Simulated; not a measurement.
# PdPtF6, r2SCAN: a self-consistent calculation at fixed positions

Program: an electronic-structure code (development build), plane waves with its own PAW datasets. The cell is strained, with displaced atoms. It was generated, and needn't be a real material.

## Input

Lengths are in Å, energies in eV and positions fractional. Keys for the starting density, mixing and convergence are left out.

```yaml
crystal:
  lattice:
    - [5.144802, -0.004735, 0.107344]
    - [-2.576502, 4.207401, -0.110707]
    - [0.10441, -2.865733, 4.854633]
  atoms:
    - { symbol: Pd, position: [0.016626, 0.976275, 0.996147] }
    - { symbol: Pt, position: [0.52759, 0.018609, 0.521797] }
    - { symbol: F, position: [0.268674, 0.203671, 0.752165] }
    - { symbol: F, position: [0.573085, 0.833222, 0.740172] }
    - { symbol: F, position: [0.888393, 0.447471, 0.722578] }
    - { symbol: F, position: [0.719272, 0.833112, 0.250386] }
    - { symbol: F, position: [0.417111, 0.176335, 0.270875] }
    - { symbol: F, position: [0.088534, 0.546668, 0.273411] }
kpoints:
  mp_grid: { grid: [4, 5, 4], shift: [0.5, 0.5, 0.5] }
magnetization:
  spin_polarized: false
scf:
  occupations: { method: cold, width: 0.0138 }
  lower_state_search: "off"
hamiltonian:
  pseudopotentials: { kind: paw }
  xc: r2scan
basis:
  ecutwfc: 500
```

## Result

- Free energy: -24373.3921 eV per cell, -3046.6740 eV per atom (its zero depends on the PAW datasets)
- Energy extrapolated to zero smearing: -24373.3921 eV per cell
- Valence electrons: 78
- k-points at the start of the run: 40
- Spin: not polarised

Electrons near each atom are the smooth valence density's integral over a sphere (radii in Å: Pd 1.40, Pt 1.40, F 0.96). The spheres may overlap, only waves up to 11 Å⁻¹ are summed, and the values aren't ionic charges.

| Atom | Electrons |
|---|---|
| Pd 1 | 16.95 |
| Pt 2 | 17.61 |
| F 3 | 6.66 |
| F 4 | 6.71 |
| F 5 | 6.90 |
| F 6 | 6.73 |
| F 7 | 6.67 |
| F 8 | 6.67 |

Long-wave Fourier components of the smooth valence density, as the integral over the cell of the density times exp(-iG·r), in electrons:

| h k l | d, Å | Re | Im |
|---|---|---|---|
| 0 0 1 | 4.812 | -2.51 | 2.21 |
| 1 0 0 | 4.221 | -2.09 | 1.08 |
| 1 -1 0 | 4.142 | -1.16 | -1.77 |
| 0 1 -1 | 4.065 | -2.22 | 2.62 |
| 1 -1 1 | 3.835 | 25.2 | -4.40 |
| 1 0 -1 | 3.711 | 25.5 | -1.88 |
| 0 1 0 | 3.592 | 23.8 | -0.40 |
| 1 0 1 | 2.817 | 19.3 | -4.25 |
| 0 1 -2 | 2.775 | 20.1 | 2.72 |
| 1 -1 -1 | 2.722 | 23.1 | -2.11 |
| 2 -1 0 | 2.571 | 1.59 | -8.01 |
| 1 -1 2 | 2.469 | 2.89 | 0.39 |
| 1 -2 1 | 2.462 | 5.53 | -5.99 |
| 1 1 -1 | 2.460 | 4.61 | -1.63 |

This state isn't known to be the ground state.
